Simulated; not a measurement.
# Te6Rb2Hf2Ag2, a composed functional: a self-consistent calculation at fixed positions

Program: an electronic-structure code (development build), plane waves with its own PAW datasets. The cell is a known structure type with other elements put in, at an estimated volume, with no exact symmetry. It was generated, and needn't be a real material.

## Input

Lengths are in Å, energies in eV and positions fractional. Keys for the starting density, mixing and convergence are left out.

```yaml
crystal:
  lattice:
    - [9.05982529, -0.00915282, -0.1242129]
    - [-0.00428923, 4.065481, 0.11066996]
    - [-4.14784243, 0.26953233, 10.48968857]
  atoms:
    - { symbol: Te, position: [0.103554, 0.714062, 0.85789] }
    - { symbol: Te, position: [0.88956, 0.270158, 0.131185] }
    - { symbol: Rb, position: [0.742613, 0.231178, 0.70191] }
    - { symbol: Rb, position: [0.268803, 0.754869, 0.284214] }
    - { symbol: Te, position: [0.44962, 0.225823, 0.121212] }
    - { symbol: Te, position: [0.553152, 0.735743, 0.885467] }
    - { symbol: Hf, position: [0.72199, 0.756568, 0.172219] }
    - { symbol: Hf, position: [0.285012, 0.249394, 0.834625] }
    - { symbol: Te, position: [0.722392, 0.739449, 0.425009] }
    - { symbol: Te, position: [0.283656, 0.187704, 0.577162] }
    - { symbol: Ag, position: [0.08212, 0.719952, 0.59962] }
    - { symbol: Ag, position: [0.93251, 0.225182, 0.400493] }
kpoints:
  mp_grid: { grid: [2, 5, 2], shift: [0.5, 0.0, 0.0] }
magnetization:
  spin_polarized: false
scf:
  occupations: { method: fermi_dirac }
  lower_state_search: "off"
hamiltonian:
  pseudopotentials: { kind: paw }
  xc:
    exchange: { pbe: { weight: 1.0, kappa: 0.837, mu: 0.1414 } }
    correlation: pbe
basis:
  ecutwfc: 420
```

## Result

- Free energy: -94181.7721 eV per cell, -7848.4810 eV per atom (its zero depends on the PAW datasets)
- Energy extrapolated to zero smearing: -94181.7429 eV per cell
- Valence electrons: 204
- k-points at the start of the run: 10
- Spin: not polarised

Electrons near each atom are the smooth valence density's integral over a sphere (radii in Å: Te 1.40, Rb 1.40, Hf 1.40, Ag 1.40). The spheres may overlap, only waves up to 11 Å⁻¹ are summed, and the values aren't ionic charges.

| Atom | Electrons |
|---|---|
| Te 1 | 14.31 |
| Te 2 | 14.29 |
| Rb 3 | 7.46 |
| Rb 4 | 7.46 |
| Te 5 | 14.16 |
| Te 6 | 14.15 |
| Hf 7 | 23.93 |
| Hf 8 | 23.91 |
| Te 9 | 14.14 |
| Te 10 | 14.14 |
| Ag 11 | 18.06 |
| Ag 12 | 18.02 |

Long-wave Fourier components of the smooth valence density, as its integral over the cell times exp(-iG·r), in electrons:

| h k l | d, Å | Re | Im |
|---|---|---|---|
| 0 0 1 | 10.421 | 5.80 | -0.30 |
| 1 0 0 | 8.378 | 10.4 | -0.36 |
| 1 0 -1 | 8.238 | -87.6 | 0.31 |
| 1 0 1 | 5.575 | 24.5 | 0.89 |
| 1 0 -2 | 5.452 | -9.71 | -0.04 |
| 0 0 2 | 5.210 | -10.7 | -0.57 |
| 2 0 -1 | 4.529 | -18.8 | 1.81 |
| 2 0 0 | 4.189 | -29.2 | 1.58 |
| 2 0 -2 | 4.119 | 16.2 | -3.56 |
| 0 1 0 | 4.061 | 1.58 | 0.68 |
| 0 1 1 | 3.853 | 1.44 | -4.97 |
| 1 0 2 | 3.820 | 20.4 | 0.26 |
| 1 0 -3 | 3.754 | -28.2 | 4.72 |
| 0 1 -1 | 3.719 | -10.5 | 2.22 |

This state isn't known to be the ground state.
